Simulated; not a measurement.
# Ce2Sb2, PBE +U: a self-consistent calculation at fixed positions

Program: an electronic-structure code (development build), plane waves with its own PAW datasets. The cell matches entry 9008615 of the Crystallography Open Database, at 0.999 times its volume per atom.

## Input

Lengths are in Å, energies in eV and positions fractional. Keys for the starting density, mixing and convergence are left out.

```yaml
crystal:
  lattice:
    - [3.19809096, 3.19809096, 6.39618193]
    - [-3.19809096, 3.19809096, 0.0]
    - [3.19809096, 3.19809096, 0.0]
  atoms:
    - { symbol: Ce, position: [0.0, 0.0, 0.0], spin: 1.0 }
    - { symbol: Ce, position: [0.5, 0.5, 0.0], spin: -1.0 }
    - { symbol: Sb, position: [0.0, 0.5, 0.5], spin: 0.0 }
    - { symbol: Sb, position: [0.5, 0.0, 0.5], spin: 0.0 }
kpoints:
  mp_grid: { grid: [3, 4, 5], shift: [0.0, 0.0, 0.0] }
magnetization:
  spin_polarized: true
scf:
  occupations: { method: tetrahedron }
hamiltonian:
  pseudopotentials: { kind: paw }
  xc: pbe
  hubbard:
    projectors: all-electron-ortho-atomic
    sites: [{ species: Ce, l: f, u_eff: 3.49 }]
basis:
  ecutwfc: 420
```

## Result

- Free energy: -26123.6282 eV per cell, -6530.9071 eV per atom (its zero depends on the PAW datasets)
- Valence electrons: 54
- k-points at the start of the run: 24
- Spin: collinear
- Total spin moment of the cell: about 0.0 μB

Electrons near each atom are the smooth valence density's integral over a sphere (radii in Å: Ce 1.40, Sb 1.40). The spheres may overlap, only waves up to 11 Å⁻¹ are summed, and the values aren't ionic charges. The spin moments are the program's own, from other spheres that don't overlap.

| Atom | Electrons | Spin moment, μB |
|---|---|---|
| Ce 1 | 9.29 | 1.00 |
| Ce 2 | 9.29 | -1.00 |
| Sb 3 | 13.29 | -0.01 |
| Sb 4 | 13.29 | 0.01 |

Long-wave Fourier components of the smooth valence density, as its integral over the cell times exp(-iG·r), in electrons:

| h k l | d, Å | Re | Im |
|---|---|---|---|
| 1 1 0 | 3.693 | -8.64 | 0.00 |
| 1 -1 0 | 3.693 | -8.64 | 0.00 |
| 2 0 1 | 3.693 | -8.64 | 0.00 |
| 0 0 1 | 3.693 | -8.63 | 0.00 |
| 2 0 0 | 3.198 | 28.8 | 0.00 |
| 1 1 1 | 3.198 | 28.8 | 0.00 |
| 1 -1 1 | 3.198 | 28.8 | 0.00 |
| 1 1 -1 | 2.261 | 18.3 | 0.00 |
| 1 -1 -1 | 2.261 | 18.3 | 0.00 |
| 3 1 1 | 2.261 | 18.3 | 0.00 |
| 3 -1 1 | 2.261 | 18.3 | 0.00 |
| 0 2 0 | 2.261 | 18.3 | 0.00 |
| 2 0 2 | 2.261 | 18.3 | 0.00 |
| 2 0 -1 | 1.929 | -8.36 | 0.00 |

This state isn't known to be the ground state. An open f shell has many self-consistent states, and a run often ends in a higher one.
